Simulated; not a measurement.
# Ag6Se4Rb2, PBE: a self-consistent calculation at fixed positions

Program: an electronic-structure code (development build), plane waves with its own PAW datasets. The cell is strained, with displaced atoms. It was generated, and needn't be a real material.

## Input

Lengths are in Å, energies in eV and positions fractional. Keys for the starting density, mixing and convergence are left out.

```yaml
crystal:
  lattice:
    - [0.008043, 4.530536, -0.009715]
    - [8.516036, -2.250071, -0.008779]
    - [3.686435, 0.024393, -8.299]
  atoms:
    - { symbol: Ag, position: [0.050709, 0.102146, 0.607265] }
    - { symbol: Ag, position: [0.942082, 0.895006, 0.404114] }
    - { symbol: Se, position: [0.526681, 0.05118, 0.781814] }
    - { symbol: Se, position: [0.486681, 0.964871, 0.223869] }
    - { symbol: Ag, position: [0.571921, 0.171134, 0.369891] }
    - { symbol: Ag, position: [0.421125, 0.825944, 0.640679] }
    - { symbol: Ag, position: [0.698242, 0.382624, 0.559613] }
    - { symbol: Ag, position: [0.338754, 0.630341, 0.442745] }
    - { symbol: Se, position: [0.204136, 0.403837, 0.298253] }
    - { symbol: Se, position: [0.81684, 0.597874, 0.700351] }
    - { symbol: Rb, position: [0.132741, 0.27542, 0.93946] }
    - { symbol: Rb, position: [0.863869, 0.736723, 0.042615] }
kpoints:
  mp_grid: { grid: [4, 3, 2], shift: [0.0, 0.0, 0.0] }
magnetization:
  spin_polarized: false
scf:
  occupations: { method: fermi_dirac }
  lower_state_search: "off"
hamiltonian:
  pseudopotentials: { kind: paw }
  xc: pbe
basis:
  ecutwfc: 420
```

## Result

- Free energy: -73959.2400 eV per cell, -6163.2700 eV per atom (its zero depends on the PAW datasets)
- Energy extrapolated to zero smearing: -73959.2248 eV per cell
- Valence electrons: 196
- k-points at the start of the run: 14
- Spin: not polarised

Electrons near each atom are the smooth valence density's integral over a sphere (radii in Å: Ag 1.40, Se 1.40, Rb 1.40). The spheres may overlap, only waves up to 11 Å⁻¹ are summed, and the values aren't ionic charges.

| Atom | Electrons |
|---|---|
| Ag 1 | 17.97 |
| Ag 2 | 17.97 |
| Se 3 | 14.99 |
| Se 4 | 14.99 |
| Ag 5 | 17.97 |
| Ag 6 | 17.95 |
| Ag 7 | 17.98 |
| Ag 8 | 17.96 |
| Se 9 | 14.86 |
| Se 10 | 14.92 |
| Rb 11 | 7.46 |
| Rb 12 | 7.45 |

Long-wave Fourier components of the smooth valence density, as its integral over the cell times exp(-iG·r), in electrons:

| h k l | d, Å | Re | Im |
|---|---|---|---|
| 0 0 1 | 8.293 | -74.5 | 2.74 |
| 0 1 0 | 7.781 | 22.0 | 0.17 |
| 0 1 1 | 7.366 | -4.55 | -1.29 |
| 0 1 -1 | 4.785 | 6.45 | -1.02 |
| 0 1 2 | 4.498 | -5.20 | 3.34 |
| 1 0 0 | 4.352 | -20.6 | 2.16 |
| 1 -1 0 | 4.348 | -17.6 | 0.63 |
| 0 2 1 | 4.250 | 18.2 | -1.02 |
| 0 0 2 | 4.146 | -8.98 | 1.01 |
| 1 0 1 | 4.055 | -10.2 | 2.33 |
| 1 -1 -1 | 4.037 | -13.3 | 1.89 |
| 0 2 0 | 3.890 | 11.3 | -1.65 |
| 1 -1 1 | 3.688 | 18.3 | -1.74 |
| 0 2 2 | 3.683 | -23.8 | -0.06 |

This state isn't known to be the ground state.
